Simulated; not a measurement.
# K2LiAlCF5, r2SCAN: a self-consistent calculation at fixed positions

Program: an electronic-structure code (development build), plane waves with its own PAW datasets. The cell is a crystal's, with a point defect. It was generated, and needn't be a real material.

## Input

Lengths are in Å, energies in eV and positions fractional. Keys for the starting density, mixing and convergence are left out.

```yaml
crystal:
  lattice:
    - [-0.000463, 3.801557, 3.795533]
    - [3.7931, -0.001755, 3.796825]
    - [3.797843, 3.807592, -0.006498]
  atoms:
    - { symbol: K, position: [0.289414, 0.206235, 0.277145] }
    - { symbol: K, position: [0.768101, 0.73071, 0.756026] }
    - { symbol: Li, position: [0.471008, 0.507847, 0.520892] }
    - { symbol: Al, position: [0.019857, 0.009999, 0.975404] }
    - { symbol: C, position: [0.784336, 0.215886, 0.221795] }
    - { symbol: F, position: [0.235236, 0.733495, 0.252499] }
    - { symbol: F, position: [0.234915, 0.760194, 0.816086] }
    - { symbol: F, position: [0.764585, 0.210964, 0.804395] }
    - { symbol: F, position: [0.22946, 0.218416, 0.805117] }
    - { symbol: F, position: [0.745136, 0.778455, 0.240969] }
kpoints:
  mp_grid: { grid: [4, 4, 4], shift: [0.5, 0.0, 0.0] }
magnetization:
  spin_polarized: true
scf:
  occupations: { method: gaussian, width: 0.0197 }
hamiltonian:
  pseudopotentials: { kind: paw }
  xc: r2scan
total_charge: -1
basis:
  ecutwfc: 500
```

## Result

- Free energy: -8128.4424 eV per cell, -812.8442 eV per atom (its zero depends on the PAW datasets)
- Energy extrapolated to zero smearing: -8128.4424 eV per cell
- Valence electrons: 64
- k-points at the start of the run: 32
- Spin: collinear
- Total spin moment of the cell: about 2.0 μB

Electrons near each atom are the smooth valence density's integral over a sphere (radii in Å: K 1.40, Li 1.40, Al 1.40, C 1.06, F 0.96). The spheres may overlap, only waves up to 11 Å⁻¹ are summed, and the values aren't ionic charges. The spin moments are the program's own, from other spheres that don't overlap.

| Atom | Electrons | Spin moment, μB |
|---|---|---|
| K 1 | 8.04 | 0.04 |
| K 2 | 8.00 | 0.04 |
| Li 3 | 3.43 | 0.00 |
| Al 4 | 7.39 | 0.00 |
| C 5 | 3.85 | 0.80 |
| F 6 | 6.83 | 0.03 |
| F 7 | 6.92 | 0.00 |
| F 8 | 6.89 | 0.03 |
| F 9 | 6.91 | 0.03 |
| F 10 | 6.83 | 0.04 |

Long-wave Fourier components of the smooth valence density, as its integral over the cell times exp(-iG·r), in electrons:

| h k l | d, Å | Re | Im |
|---|---|---|---|
| 0 0 1 | 4.395 | 5.77 | 1.97 |
| 0 1 0 | 4.387 | 4.40 | 3.26 |
| 1 0 0 | 4.385 | 1.27 | -3.09 |
| 1 1 1 | 4.385 | 5.46 | 2.18 |
| 1 0 1 | 3.805 | 0.94 | 2.77 |
| 1 1 0 | 3.799 | 0.42 | 1.13 |
| 0 1 1 | 3.796 | 6.85 | -1.39 |
| 0 1 -1 | 2.692 | -1.20 | -0.38 |
| 1 1 2 | 2.689 | 5.66 | 0.84 |
| 1 0 -1 | 2.687 | 4.89 | -2.34 |
| 2 1 1 | 2.686 | -2.38 | -3.90 |
| 1 -1 0 | 2.686 | 3.37 | -0.31 |
| 1 2 1 | 2.683 | 4.34 | 4.51 |
| 1 0 2 | 2.296 | 2.83 | 1.97 |

This state isn't known to be the ground state.
